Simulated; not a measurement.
# PtTl2Cl6Br, r2SCAN: a self-consistent calculation at fixed positions

Program: an electronic-structure code (development build), plane waves with its own PAW datasets. The cell is a crystal's, with a point defect. It was generated, and needn't be a real material.

## Input

Lengths are in Å, energies in eV and positions fractional. Keys for the starting density, mixing and convergence are left out.

```yaml
crystal:
  lattice:
    - [0.031591, 5.206242, 5.184082]
    - [5.208971, 0.014152, 5.201521]
    - [5.191532, 5.206242, 0.031591]
  atoms:
    - { symbol: Pt, position: [0.99134, 0.995874, 0.995463] }
    - { symbol: Tl, position: [0.263378, 0.254352, 0.263561] }
    - { symbol: Tl, position: [0.767683, 0.740805, 0.766344] }
    - { symbol: Cl, position: [0.765224, 0.20614, 0.242247] }
    - { symbol: Cl, position: [0.235427, 0.754047, 0.234443] }
    - { symbol: Cl, position: [0.25376, 0.763435, 0.778545] }
    - { symbol: Cl, position: [0.798814, 0.209939, 0.756091] }
    - { symbol: Cl, position: [0.23242, 0.248909, 0.75546] }
    - { symbol: Cl, position: [0.733759, 0.768071, 0.237079] }
    - { symbol: Br, position: [0.453372, 0.554193, 0.530941] }
kpoints:
  mp_grid: { grid: [3, 3, 3], shift: [0.0, 0.0, 0.5] }
magnetization:
  spin_polarized: false
scf:
  occupations: { method: cold, width: 0.0262 }
  lower_state_search: "off"
hamiltonian:
  pseudopotentials: { kind: paw }
  xc: r2scan
total_charge: 1
basis:
  ecutwfc: 500
```

## Result

- Free energy: -44757.6226 eV per cell, -4475.7623 eV per atom (its zero depends on the PAW datasets)
- Energy extrapolated to zero smearing: -44757.6227 eV per cell
- Valence electrons: 92
- k-points at the start of the run: 14
- Spin: not polarised

Electrons near each atom are the smooth valence density's integral over a sphere (radii in Å: Pt 1.40, Tl 1.40, Cl 1.28, Br 1.40). The spheres may overlap, only waves up to 11 Å⁻¹ are summed, and the values aren't ionic charges.

| Atom | Electrons |
|---|---|
| Pt 1 | 16.90 |
| Tl 2 | 11.03 |
| Tl 3 | 11.03 |
| Cl 4 | 6.14 |
| Cl 5 | 6.12 |
| Cl 6 | 6.21 |
| Cl 7 | 6.22 |
| Cl 8 | 6.08 |
| Cl 9 | 6.10 |
| Br 10 | 5.85 |

Long-wave Fourier components of the smooth valence density, as its integral over the cell times exp(-iG·r), in electrons:

| h k l | d, Å | Re | Im |
|---|---|---|---|
| 1 1 1 | 6.019 | 15.2 | 2.74 |
| 0 1 0 | 5.997 | 13.9 | 2.45 |
| 1 0 0 | 5.970 | 13.4 | -0.98 |
| 0 0 1 | 5.970 | 13.2 | 1.34 |
| 1 0 1 | 5.199 | 11.1 | 6.44 |
| 0 1 1 | 5.184 | 10.4 | 0.73 |
| 1 1 0 | 5.177 | 10.5 | 2.48 |
| 1 2 1 | 3.681 | 23.7 | -2.44 |
| 1 1 2 | 3.676 | 23.5 | -3.18 |
| 2 1 1 | 3.673 | 23.4 | -3.99 |
| 1 -1 0 | 3.666 | 23.8 | 5.21 |
| 0 1 -1 | 3.663 | 23.7 | 2.57 |
| 1 0 -1 | 3.646 | 23.3 | 0.05 |
| 2 1 2 | 3.140 | 7.28 | 2.23 |

This state isn't known to be the ground state.
